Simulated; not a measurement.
# PtHf2, a composed functional: a self-consistent calculation at fixed positions

Program: an electronic-structure code (development build), plane waves with its own PAW datasets. The cell is a known structure type with other elements put in, at an estimated volume. It was generated, and needn't be a real material.

## Input

Lengths are in Å, energies in eV and positions fractional. Keys for the starting density, mixing and convergence are left out.

```yaml
crystal:
  lattice:
    - [0.0, 3.269593, 0.0]
    - [3.269593, 0.0, 0.0]
    - [1.634797, 1.634797, -5.562131]
  atoms:
    - { symbol: Pt, position: [0.0, 0.0, 0.0] }
    - { symbol: Hf, position: [0.33, 0.33, 0.34] }
    - { symbol: Hf, position: [0.67, 0.67, 0.66] }
kpoints:
  mp_grid: { grid: [6, 6, 3], shift: [0.5, 0.5, 0.0] }
magnetization:
  spin_polarized: false
scf:
  occupations: { method: cold, width: 0.0234 }
  lower_state_search: "off"
hamiltonian:
  pseudopotentials: { kind: paw }
  xc: { exchange: { pbe: 0.79, rpbe: 0.21 }, correlation: pbe }
basis:
  ecutwfc: 420
```

## Result

- Free energy: -43975.6746 eV per cell, -14658.5582 eV per atom (its zero depends on the PAW datasets)
- Energy extrapolated to zero smearing: -43975.6745 eV per cell
- Valence electrons: 70
- k-points at the start of the run: 33
- Spin: not polarised

Electrons near each atom are the smooth valence density's integral over a sphere (radii in Å: Pt 1.40, Hf 1.40). The spheres may overlap, only waves up to 11 Å⁻¹ are summed, and the values aren't ionic charges.

| Atom | Electrons |
|---|---|
| Pt 1 | 16.93 |
| Hf 2 | 24.06 |
| Hf 3 | 24.06 |

Long-wave Fourier components of the smooth valence density, as the integral over the cell of the density times exp(-iG·r), in electrons:

| h k l | d, Å | Re | Im |
|---|---|---|---|
| 0 0 1 | 5.562 | -9.02 | 0.00 |
| 0 1 0 | 3.137 | -5.87 | 0.00 |
| 0 1 1 | 3.137 | -5.87 | 0.00 |
| 1 0 0 | 3.137 | -5.87 | 0.00 |
| 1 0 1 | 3.137 | -5.87 | 0.00 |
| 0 0 2 | 2.781 | -3.86 | 0.00 |
| 0 1 -1 | 2.452 | 38.4 | 0.00 |
| 1 0 -1 | 2.452 | 38.4 | 0.00 |
| 0 1 2 | 2.452 | 38.4 | 0.00 |
| 1 0 2 | 2.452 | 38.4 | 0.00 |
| 1 1 1 | 2.312 | 36.1 | 0.00 |
| 1 -1 0 | 2.312 | 36.1 | 0.00 |
| 1 1 0 | 2.135 | -6.82 | 0.00 |
| 1 -1 1 | 2.135 | -6.83 | 0.00 |

This state isn't known to be the ground state.
